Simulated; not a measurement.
# BeTe, r2SCAN: a self-consistent calculation at fixed positions

Program: an electronic-structure code (development build), plane waves with its own PAW datasets. The cell is a known structure type with other elements put in, then strained and with its atoms displaced. It was generated, and needn't be a real material.

## Input

Lengths are in Å, energies in eV and positions fractional. Keys for the starting density, mixing and convergence are left out.

```yaml
crystal:
  lattice:
    - [-0.014019, 2.777141, 2.705736]
    - [2.715565, 0.012609, 2.679107]
    - [2.69024, 2.725188, 0.037934]
  atoms:
    - { symbol: Be, position: [0.00413, 0.00409, 0.015631] }
    - { symbol: Te, position: [0.245828, 0.256411, 0.250563] }
kpoints:
  mp_grid: { grid: [6, 6, 6], shift: [0.5, 0.5, 0.5] }
magnetization:
  spin_polarized: false
scf:
  occupations: { method: fermi_dirac }
  lower_state_search: "off"
hamiltonian:
  pseudopotentials: { kind: paw }
  xc: r2scan
basis:
  ecutwfc: 500
```

## Result

- Free energy: -7088.9056 eV per cell, -3544.4528 eV per atom (its zero depends on the PAW datasets)
- Energy extrapolated to zero smearing: -7088.9056 eV per cell
- Valence electrons: 18
- k-points at the start of the run: 108
- Spin: not polarised

Electrons near each atom are the smooth valence density's integral over a sphere (radii in Å: Be 1.31, Te 1.40). The spheres may overlap, only waves up to 11 Å⁻¹ are summed, and the values aren't ionic charges.

| Atom | Electrons |
|---|---|
| Be 1 | 2.21 |
| Te 2 | 14.42 |

Long-wave Fourier components of the smooth valence density, as its integral over the cell times exp(-iG·r), in electrons:

| h k l | d, Å | Re | Im |
|---|---|---|---|
| 1 0 0 | 3.163 | 0.93 | -9.89 |
| 1 1 1 | 3.142 | 0.83 | 9.72 |
| 0 1 0 | 3.122 | 0.26 | -9.77 |
| 0 0 1 | 3.084 | 0.59 | -9.71 |
| 1 0 1 | 2.744 | -8.25 | -0.25 |
| 0 1 1 | 2.710 | -8.15 | 0.33 |
| 1 1 0 | 2.673 | -8.06 | 0.09 |
| 1 -1 0 | 1.942 | 5.73 | 0.37 |
| 2 1 1 | 1.938 | 5.72 | 0.04 |
| 1 1 2 | 1.914 | 5.60 | -0.12 |
| 1 2 1 | 1.907 | 5.55 | -0.32 |
| 1 0 -1 | 1.899 | 5.56 | 0.16 |
| 0 1 -1 | 1.892 | 5.51 | -0.20 |
| 2 0 1 | 1.666 | -0.34 | 4.49 |

This state isn't known to be the ground state.
